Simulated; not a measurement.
# In4Sr2As4, a composed functional: a self-consistent calculation at fixed positions

Program: an electronic-structure code (development build), plane waves with its own PAW datasets. The cell is strained, with displaced atoms. It was generated, and needn't be a real material.

## Input

Lengths are in Å, energies in eV and positions fractional. Keys for the starting density, mixing and convergence are left out.

```yaml
crystal:
  lattice:
    - [2.077686, 3.605041, -0.00225]
    - [-1.992332, 3.555763, -0.000545]
    - [-0.007314, -0.006921, 18.260368]
  atoms:
    - { symbol: In, position: [0.388037, 0.219294, 0.17097] }
    - { symbol: In, position: [0.639102, 0.65442, 0.674765] }
    - { symbol: In, position: [0.346551, 0.292969, 0.322971] }
    - { symbol: In, position: [0.607183, 0.74476, 0.824701] }
    - { symbol: Sr, position: [0.031782, 0.987668, 0.99293] }
    - { symbol: Sr, position: [0.991416, 0.958559, 0.507859] }
    - { symbol: As, position: [0.33185, 0.303449, 0.609493] }
    - { symbol: As, position: [0.722627, 0.648644, 0.112647] }
    - { symbol: As, position: [0.201361, 0.445529, 0.893739] }
    - { symbol: As, position: [0.674505, 0.64125, 0.38964] }
kpoints:
  mp_grid: { grid: [5, 5, 1], shift: [0.0, 0.0, 0.5] }
magnetization:
  spin_polarized: false
scf:
  occupations: { method: fermi_dirac }
  lower_state_search: "off"
hamiltonian:
  pseudopotentials: { kind: paw }
  xc: { exchange: { pbe: 0.5, slater: 0.5 }, correlation: lda }
basis:
  ecutwfc: 420
```

## Result

- Free energy: -48590.8371 eV per cell, -4859.0837 eV per atom (its zero depends on the PAW datasets)
- Energy extrapolated to zero smearing: -48590.8345 eV per cell
- Valence electrons: 132
- k-points at the start of the run: 13
- Spin: not polarised

Electrons near each atom are the smooth valence density's integral over a sphere (radii in Å: In 1.40, Sr 1.40, As 1.40). The spheres may overlap, only waves up to 11 Å⁻¹ are summed, and the values aren't ionic charges.

| Atom | Electrons |
|---|---|
| In 1 | 11.70 |
| In 2 | 11.58 |
| In 3 | 11.55 |
| In 4 | 11.56 |
| Sr 5 | 8.16 |
| Sr 6 | 8.11 |
| As 7 | 14.29 |
| As 8 | 14.37 |
| As 9 | 14.34 |
| As 10 | 14.21 |

Long-wave Fourier components of the smooth valence density, as the integral over the cell of the density times exp(-iG·r), in electrons:

| h k l | d, Å | Re | Im |
|---|---|---|---|
| 0 0 1 | 18.260 | 0.44 | 0.44 |
| 0 0 2 | 9.130 | 0.54 | -0.83 |
| 0 0 3 | 6.087 | 0.11 | 2.61 |
| 0 0 4 | 4.565 | -45.6 | 0.92 |
| 0 0 5 | 3.652 | -1.09 | 5.43 |
| 1 1 0 | 3.580 | -35.7 | -3.19 |
| 1 0 0 | 3.575 | -22.1 | -0.95 |
| 1 1 -1 | 3.513 | -5.22 | -3.53 |
| 1 1 1 | 3.512 | -2.34 | 3.84 |
| 1 0 -1 | 3.509 | 3.30 | -4.50 |
| 1 0 1 | 3.507 | 12.4 | 1.23 |
| 0 1 0 | 3.502 | -23.0 | 4.18 |
| 0 1 1 | 3.439 | -9.30 | 1.28 |
| 0 1 -1 | 3.439 | 7.21 | 8.10 |

This state isn't known to be the ground state.
